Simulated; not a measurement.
# Ta2Cr4O8, PBE +U: a self-consistent calculation at fixed positions

Program: an electronic-structure code (development build), plane waves with its own PAW datasets. The cell is a known structure type with other elements put in, then strained and with its atoms displaced. It was generated, and needn't be a real material.

## Input

Lengths are in Å, energies in eV and positions fractional. Keys for the starting density, mixing and convergence are left out.

```yaml
crystal:
  lattice:
    - [-0.002818, 4.185947, 4.173779]
    - [4.212819, -0.017722, 4.188682]
    - [4.193272, 4.181304, 0.001825]
  atoms:
    - { symbol: Ta, position: [0.128302, 0.122393, 0.135597] }
    - { symbol: Ta, position: [0.892591, 0.853042, 0.867322] }
    - { symbol: Cr, position: [0.511349, 0.492995, 0.484692], spin: 3.0 }
    - { symbol: Cr, position: [0.004507, 0.493546, 0.503421], spin: -3.0 }
    - { symbol: Cr, position: [0.51815, 0.510561, 0.981279], spin: 3.0 }
    - { symbol: Cr, position: [0.468082, 0.011091, 0.508557], spin: -3.0 }
    - { symbol: O, position: [0.242974, 0.282265, 0.276272] }
    - { symbol: O, position: [0.264752, 0.74859, 0.756333] }
    - { symbol: O, position: [0.274615, 0.255972, 0.675176] }
    - { symbol: O, position: [0.744516, 0.285201, 0.732661] }
    - { symbol: O, position: [0.725785, 0.273962, 0.277781] }
    - { symbol: O, position: [0.741862, 0.736588, 0.73057] }
    - { symbol: O, position: [0.278778, 0.731517, 0.232514] }
    - { symbol: O, position: [0.709224, 0.692316, 0.325289] }
kpoints:
  mp_grid: { grid: [4, 4, 4], shift: [0.0, 0.0, 0.5] }
magnetization:
  spin_polarized: true
scf:
  occupations: { method: fermi_dirac, width: 0.0151 }
hamiltonian:
  pseudopotentials: { kind: paw }
  xc: pbe
  hubbard:
    projectors: all-electron-ortho-atomic
    sites: [{ species: Cr, l: d, u_eff: 2.2 }]
basis:
  ecutwfc: 420
```

## Result

- Free energy: -37909.0417 eV per cell, -2707.7887 eV per atom (its zero depends on the PAW datasets)
- Energy extrapolated to zero smearing: -37909.0386 eV per cell
- Valence electrons: 130
- k-points at the start of the run: 32
- Spin: collinear
- Total spin moment of the cell: about 0.7 μB

Electrons near each atom are the smooth valence density's integral over a sphere (radii in Å: Ta 1.40, Cr 1.40, O 0.95). The spheres may overlap, only waves up to 11 Å⁻¹ are summed, and the values aren't ionic charges. The spin moments are the program's own, from other spheres that don't overlap.

| Atom | Electrons | Spin moment, μB |
|---|---|---|
| Ta 1 | 11.61 | 0.06 |
| Ta 2 | 11.74 | 0.14 |
| Cr 3 | 15.05 | 2.18 |
| Cr 4 | 14.47 | -2.46 |
| Cr 5 | 14.12 | 2.72 |
| Cr 6 | 14.45 | -2.48 |
| O 7 | 5.87 | 0.01 |
| O 8 | 5.91 | -0.02 |
| O 9 | 5.91 | 0.02 |
| O 10 | 5.79 | -0.01 |
| O 11 | 5.86 | -0.02 |
| O 12 | 5.87 | 0.02 |
| O 13 | 5.84 | -0.01 |
| O 14 | 5.89 | 0.04 |

Long-wave Fourier components of the smooth valence density, as its integral over the cell times exp(-iG·r), in electrons:

| h k l | d, Å | Re | Im |
|---|---|---|---|
| 0 1 0 | 4.861 | -17.0 | -0.20 |
| 1 0 0 | 4.838 | -13.5 | -1.44 |
| 1 1 1 | 4.834 | 13.0 | -0.68 |
| 0 0 1 | 4.831 | -17.7 | 1.11 |
| 0 1 1 | 4.204 | -2.10 | 7.18 |
| 1 0 1 | 4.192 | -0.56 | 1.49 |
| 1 1 0 | 4.180 | 0.69 | -7.48 |
| 1 -1 0 | 2.977 | 13.4 | -5.97 |
| 1 2 1 | 2.970 | -12.8 | -1.61 |
| 0 1 -1 | 2.965 | 14.9 | 3.33 |
| 1 1 2 | 2.961 | -14.6 | 4.78 |
| 1 0 -1 | 2.958 | 14.4 | -0.27 |
| 2 1 1 | 2.956 | -12.5 | -2.86 |
| 0 2 1 | 2.541 | -22.1 | -2.61 |

A later search on this cell and these settings reached a state 2.3 meV per atom lower, so the state above isn't the ground state.
